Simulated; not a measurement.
# Ba8F15N, PBE: a self-consistent calculation at fixed positions

Program: an electronic-structure code (development build), plane waves with its own PAW datasets. The cell is a crystal's, with a point defect. It was generated, and needn't be a real material.

## Input

Lengths are in Å, energies in eV and positions fractional. Keys for the starting density, mixing and convergence are left out.

```yaml
crystal:
  lattice:
    - [0.0, 6.21673368, 6.21673368]
    - [6.21673368, 0.0, 6.21673368]
    - [6.21673368, 6.21673368, 0.0]
  atoms:
    - { symbol: Ba, position: [0.0, 0.0, 0.0] }
    - { symbol: Ba, position: [0.0, 0.0, 0.5] }
    - { symbol: Ba, position: [0.0, 0.5, 0.0] }
    - { symbol: Ba, position: [0.0, 0.5, 0.5] }
    - { symbol: Ba, position: [0.5, 0.0, 0.0] }
    - { symbol: Ba, position: [0.5, 0.0, 0.5] }
    - { symbol: Ba, position: [0.5, 0.5, 0.0] }
    - { symbol: Ba, position: [0.5, 0.5, 0.5] }
    - { symbol: F, position: [0.125, 0.125, 0.125] }
    - { symbol: F, position: [0.125, 0.125, 0.625] }
    - { symbol: F, position: [0.125, 0.625, 0.125] }
    - { symbol: F, position: [0.125, 0.625, 0.625] }
    - { symbol: F, position: [0.625, 0.125, 0.125] }
    - { symbol: F, position: [0.625, 0.125, 0.625] }
    - { symbol: F, position: [0.625, 0.625, 0.125] }
    - { symbol: F, position: [0.625, 0.625, 0.625] }
    - { symbol: F, position: [0.375, 0.375, 0.375] }
    - { symbol: F, position: [0.375, 0.375, 0.875] }
    - { symbol: F, position: [0.375, 0.875, 0.375] }
    - { symbol: F, position: [0.375, 0.875, 0.875] }
    - { symbol: F, position: [0.875, 0.375, 0.375] }
    - { symbol: F, position: [0.875, 0.375, 0.875] }
    - { symbol: F, position: [0.875, 0.875, 0.375] }
    - { symbol: "N", position: [0.875, 0.875, 0.875], spin: 1.0 }
kpoints:
  mp_grid: { grid: [3, 3, 3], shift: [0.0, 0.0, 0.0] }
magnetization:
  spin_polarized: true
scf:
  occupations: { method: fermi_dirac }
hamiltonian:
  pseudopotentials: { kind: paw }
  xc: pbe
basis:
  ecutwfc: 420
total_charge: -1
```

## Result

- Free energy: -60141.9886 eV per cell, -2505.9162 eV per atom (its zero depends on the PAW datasets)
- Energy extrapolated to zero smearing: -60141.9368 eV per cell
- Valence electrons: 191
- k-points at the start of the run: 14 (the crystal's symmetry wasn't imposed)
- Spin: collinear
- Total spin moment of the cell: about 1.1 μB

Electrons near each atom are the smooth valence density's integral over a sphere (radii in Å: Ba 1.40, F 0.96, N 1.02). The spheres may overlap, only waves up to 11 Å⁻¹ are summed, and the values aren't ionic charges. The spin moments are the program's own, from other spheres that don't overlap.

| Atom | Electrons | Spin moment, μB |
|---|---|---|
| Ba 1 | 7.40 | 0.01 |
| Ba 2 | 7.40 | 0.01 |
| Ba 3 | 7.40 | 0.01 |
| Ba 4 | 7.37 | 0.00 |
| Ba 5 | 7.40 | 0.01 |
| Ba 6 | 7.37 | 0.00 |
| Ba 7 | 7.37 | 0.00 |
| Ba 8 | 7.37 | 0.00 |
| F 9 | 6.71 | 0.01 |
| F 10 | 6.70 | 0.00 |
| F 11 | 6.70 | 0.01 |
| F 12 | 6.70 | 0.00 |
| F 13 | 6.70 | 0.00 |
| F 14 | 6.70 | 0.01 |
| F 15 | 6.70 | 0.00 |
| F 16 | 6.71 | 0.00 |
| F 17 | 6.71 | 0.00 |
| F 18 | 6.71 | 0.00 |
| F 19 | 6.71 | 0.00 |
| F 20 | 6.71 | 0.00 |
| F 21 | 6.71 | 0.00 |
| F 22 | 6.71 | 0.00 |
| F 23 | 6.71 | 0.00 |
| N 24 | 4.56 | 0.80 |

Long-wave Fourier components of the smooth valence density, as its integral over the cell times exp(-iG·r), in electrons:

| h k l | d, Å | Re | Im |
|---|---|---|---|
| 0 0 1 | 7.178 | -1.17 | -1.28 |
| 0 1 0 | 7.178 | -1.17 | -1.28 |
| 1 0 0 | 7.178 | -1.17 | -1.28 |
| 1 1 1 | 7.178 | 1.17 | -1.28 |
| 0 1 1 | 6.217 | 0.00 | -1.85 |
| 1 0 1 | 6.217 | 0.00 | -1.78 |
| 1 1 0 | 6.217 | 0.00 | -1.85 |
| 0 1 -1 | 4.396 | -1.85 | 0.00 |
| 1 0 -1 | 4.396 | -1.94 | 0.00 |
| 1 1 2 | 4.396 | 1.85 | 0.00 |
| 1 2 1 | 4.396 | 1.94 | 0.00 |
| 1 -1 0 | 4.396 | -1.85 | 0.00 |
| 2 1 1 | 4.396 | 1.85 | 0.00 |
| 0 1 2 | 3.749 | 1.43 | -1.47 |

This state isn't known to be the ground state.
